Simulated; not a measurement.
# ErS2, r2SCAN: a self-consistent calculation at fixed positions

Program: an electronic-structure code (development build), plane waves with its own PAW datasets. The system is an isolated atom, molecule or cluster in a periodic box.

## Input

Lengths are in Å, energies in eV and positions fractional. Keys for the starting density, mixing and convergence are left out.

```yaml
crystal:
  lattice:
    - [13.270038, 0.0, 0.0]
    - [0.0, 13.270038, 0.0]
    - [0.0, 0.0, 13.270038]
  atoms:
    - { symbol: Er, position: [0.5, 0.5, 0.5], spin: 3 }
    - { symbol: S, position: [0.660702191, 0.5, 0.611484015] }
    - { symbol: S, position: [0.339297809, 0.5, 0.611484015] }
kpoints:
  mp_grid: { grid: [1, 1, 1], shift: [0.0, 0.0, 0.0] }
magnetization:
  spin_polarized: true
scf:
  occupations: { method: fermi_dirac }
hamiltonian:
  pseudopotentials: { kind: paw }
  xc: r2scan
basis:
  ecutwfc: 500
```

## Result

- Free energy: -13909.9108 eV per cell, -4636.6369 eV per atom (its zero depends on the PAW datasets)
- Energy extrapolated to zero smearing: -13909.8590 eV per cell
- Valence electrons: 34
- k-points at the start of the run: 1 (the crystal's symmetry wasn't imposed)
- Spin: collinear
- Total spin moment of the cell: about 1.8 μB

Electrons near each atom are the smooth valence density's integral over a sphere (radii in Å: Er 1.40, S 1.32). The spheres may overlap, only waves up to 11 Å⁻¹ are summed, and the values aren't ionic charges. The spin moments are the program's own, from other spheres that don't overlap.

| Atom | Electrons | Spin moment, μB |
|---|---|---|
| Er 1 | 19.79 | 2.85 |
| S 2 | 5.07 | -0.39 |
| S 3 | 5.07 | -0.39 |

Long-wave Fourier components of the smooth valence density, as its integral over the cell times exp(-iG·r), in electrons:

| h k l | d, Å | Re | Im |
|---|---|---|---|
| 0 0 1 | 13.270 | -30.1 | 8.13 |
| 0 1 0 | 13.270 | -32.9 | 0.00 |
| 1 0 0 | 13.270 | -27.1 | 0.00 |
| 0 1 1 | 9.383 | 29.2 | -7.70 |
| 0 1 -1 | 9.383 | 29.2 | 7.70 |
| 1 0 1 | 9.383 | 24.9 | -4.23 |
| 1 0 -1 | 9.383 | 24.9 | 4.23 |
| 1 1 0 | 9.383 | 26.4 | 0.00 |
| 1 -1 0 | 9.383 | 26.4 | 0.00 |
| 1 1 1 | 7.662 | -24.3 | 4.00 |
| 1 1 -1 | 7.662 | -24.3 | -4.00 |
| 1 -1 1 | 7.662 | -24.2 | 4.00 |
| 1 -1 -1 | 7.662 | -24.2 | -4.00 |
| 0 0 2 | 6.635 | 21.2 | -10.9 |

This state isn't known to be the ground state.
